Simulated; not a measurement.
# Eu4Pd4Ge4, PBE: a self-consistent calculation at fixed positions

Program: an electronic-structure code (development build), plane waves with its own PAW datasets. The cell matches entry 7222707 of the Crystallography Open Database, at 1.003 times its volume per atom.

## Input

Lengths are in Å, energies in eV and positions fractional. Keys for the starting density, mixing and convergence are left out.

```yaml
crystal:
  lattice:
    - [6.186423, 0.0, 0.0]
    - [0.0, 6.141384, 0.0]
    - [-2.473118, 0.0, 7.022786]
  atoms:
    - { symbol: Eu, position: [0.31761, 0.13482, 0.11322] }
    - { symbol: Eu, position: [0.18239, 0.63482, 0.38678] }
    - { symbol: Eu, position: [0.68239, 0.86518, 0.88678] }
    - { symbol: Eu, position: [0.81761, 0.36518, 0.61322] }
    - { symbol: Pd, position: [0.92589, 0.10156, 0.314] }
    - { symbol: Pd, position: [0.57411, 0.60156, 0.186] }
    - { symbol: Pd, position: [0.07411, 0.89844, 0.686] }
    - { symbol: Pd, position: [0.42589, 0.39844, 0.814] }
    - { symbol: Ge, position: [0.31759, 0.13233, 0.55401] }
    - { symbol: Ge, position: [0.18241, 0.63233, 0.94599] }
    - { symbol: Ge, position: [0.68241, 0.86767, 0.44599] }
    - { symbol: Ge, position: [0.81759, 0.36767, 0.05401] }
kpoints:
  mp_grid: { grid: [3, 3, 3], shift: [0.5, 0.5, 0.0] }
magnetization:
  spin_polarized: false
scf:
  occupations: { method: fermi_dirac }
  lower_state_search: "off"
hamiltonian:
  pseudopotentials: { kind: paw }
  xc: pbe
basis:
  ecutwfc: 420
```

## Result

- Free energy: -80120.4247 eV per cell, -6676.7021 eV per atom (its zero depends on the PAW datasets)
- Energy extrapolated to zero smearing: -80118.6560 eV per cell
- Valence electrons: 196
- k-points at the start of the run: 10
- Spin: not polarised

Electrons near each atom are the smooth valence density's integral over a sphere (radii in Å: Eu 1.40, Pd 1.40, Ge 1.40). The spheres may overlap, only waves up to 11 Å⁻¹ are summed, and the values aren't ionic charges.

| Atom | Electrons |
|---|---|
| Eu 1 | 14.70 |
| Eu 2 | 14.70 |
| Eu 3 | 14.70 |
| Eu 4 | 14.70 |
| Pd 5 | 17.44 |
| Pd 6 | 17.44 |
| Pd 7 | 17.44 |
| Pd 8 | 17.44 |
| Ge 9 | 13.07 |
| Ge 10 | 13.07 |
| Ge 11 | 13.07 |
| Ge 12 | 13.07 |

Long-wave Fourier components of the smooth valence density, as its integral over the cell times exp(-iG·r), in electrons:

| h k l | d, Å | Re | Im |
|---|---|---|---|
| 1 0 -1 | 5.469 | -28.0 | 0.00 |
| 0 1 1 | 4.623 | -22.7 | 0.00 |
| 0 1 -1 | 4.623 | -22.7 | 0.00 |
| 1 1 0 | 4.230 | 15.1 | 0.00 |
| 1 -1 0 | 4.230 | 15.1 | 0.00 |
| 1 1 -1 | 4.084 | 20.2 | 0.00 |
| 1 -1 -1 | 4.084 | -20.2 | 0.00 |
| 1 0 1 | 3.897 | -8.33 | 0.00 |
| 0 0 2 | 3.511 | 2.96 | 0.00 |
| 1 1 1 | 3.290 | -21.1 | 0.00 |
| 1 -1 1 | 3.290 | 21.1 | 0.00 |
| 1 1 -2 | 3.092 | 17.3 | 0.00 |
| 1 -1 -2 | 3.092 | 17.3 | 0.00 |
| 0 2 0 | 3.071 | 5.21 | 0.00 |

This state isn't known to be the ground state.
